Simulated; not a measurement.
# Pb4Au2, BLYP: a self-consistent calculation at fixed positions

Program: an electronic-structure code (development build), plane waves with its own PAW datasets. The cell is strained, with displaced atoms. It was generated, and needn't be a real material.

## Input

Lengths are in Å, energies in eV and positions fractional. Keys for the starting density, mixing and convergence are left out.

```yaml
crystal:
  lattice:
    - [0.183167, -0.011642, 5.718348]
    - [3.970993, -3.799811, 2.985326]
    - [3.596282, 3.608267, -2.7481]
  atoms:
    - { symbol: Pb, position: [0.664463, 0.497639, 0.819368] }
    - { symbol: Pb, position: [0.164139, 0.188861, 0.50622] }
    - { symbol: Pb, position: [0.331265, 0.503087, 0.183514] }
    - { symbol: Pb, position: [0.856625, 0.811199, 0.494493] }
    - { symbol: Au, position: [0.241824, 0.011625, 0.009902] }
    - { symbol: Au, position: [0.745287, 0.99846, 0.990783] }
kpoints:
  mp_grid: { grid: [4, 4, 4], shift: [0.5, 0.5, 0.0] }
magnetization:
  spin_polarized: false
scf:
  occupations: { method: fermi_dirac }
  lower_state_search: "off"
hamiltonian:
  pseudopotentials: { kind: paw }
  xc: blyp
basis:
  ecutwfc: 420
```

## Result

- Free energy: -74091.0552 eV per cell, -12348.5092 eV per atom (its zero depends on the PAW datasets)
- Energy extrapolated to zero smearing: -74091.0183 eV per cell
- Valence electrons: 94
- k-points at the start of the run: 32
- Spin: not polarised

Electrons near each atom are the smooth valence density's integral over a sphere (radii in Å: Pb 1.40, Au 1.40). The spheres may overlap, only waves up to 11 Å⁻¹ are summed, and the values aren't ionic charges.

| Atom | Electrons |
|---|---|
| Pb 1 | 11.99 |
| Pb 2 | 12.00 |
| Pb 3 | 11.99 |
| Pb 4 | 11.99 |
| Au 5 | 17.83 |
| Au 6 | 17.83 |

Long-wave Fourier components of the smooth valence density, as its integral over the cell times exp(-iG·r), in electrons:

| h k l | d, Å | Re | Im |
|---|---|---|---|
| 0 1 0 | 5.420 | 18.4 | -0.98 |
| 0 0 1 | 5.151 | 19.1 | -0.10 |
| 1 1 0 | 4.699 | -1.64 | 0.86 |
| 1 1 -1 | 4.522 | -0.11 | -0.90 |
| 1 0 0 | 4.514 | 1.71 | -0.89 |
| 1 0 -1 | 4.421 | 1.80 | 1.12 |
| 0 1 1 | 3.774 | 14.1 | -0.84 |
| 0 1 -1 | 3.695 | 12.3 | -0.88 |
| 1 2 0 | 3.021 | -24.4 | 0.94 |
| 1 2 -1 | 2.952 | 22.3 | -0.77 |
| 1 1 1 | 2.923 | 20.8 | -0.55 |
| 1 -1 0 | 2.876 | 22.0 | -0.70 |
| 1 -1 -1 | 2.869 | -19.7 | 0.83 |
| 1 0 1 | 2.859 | -22.9 | 0.41 |

This state isn't known to be the ground state.
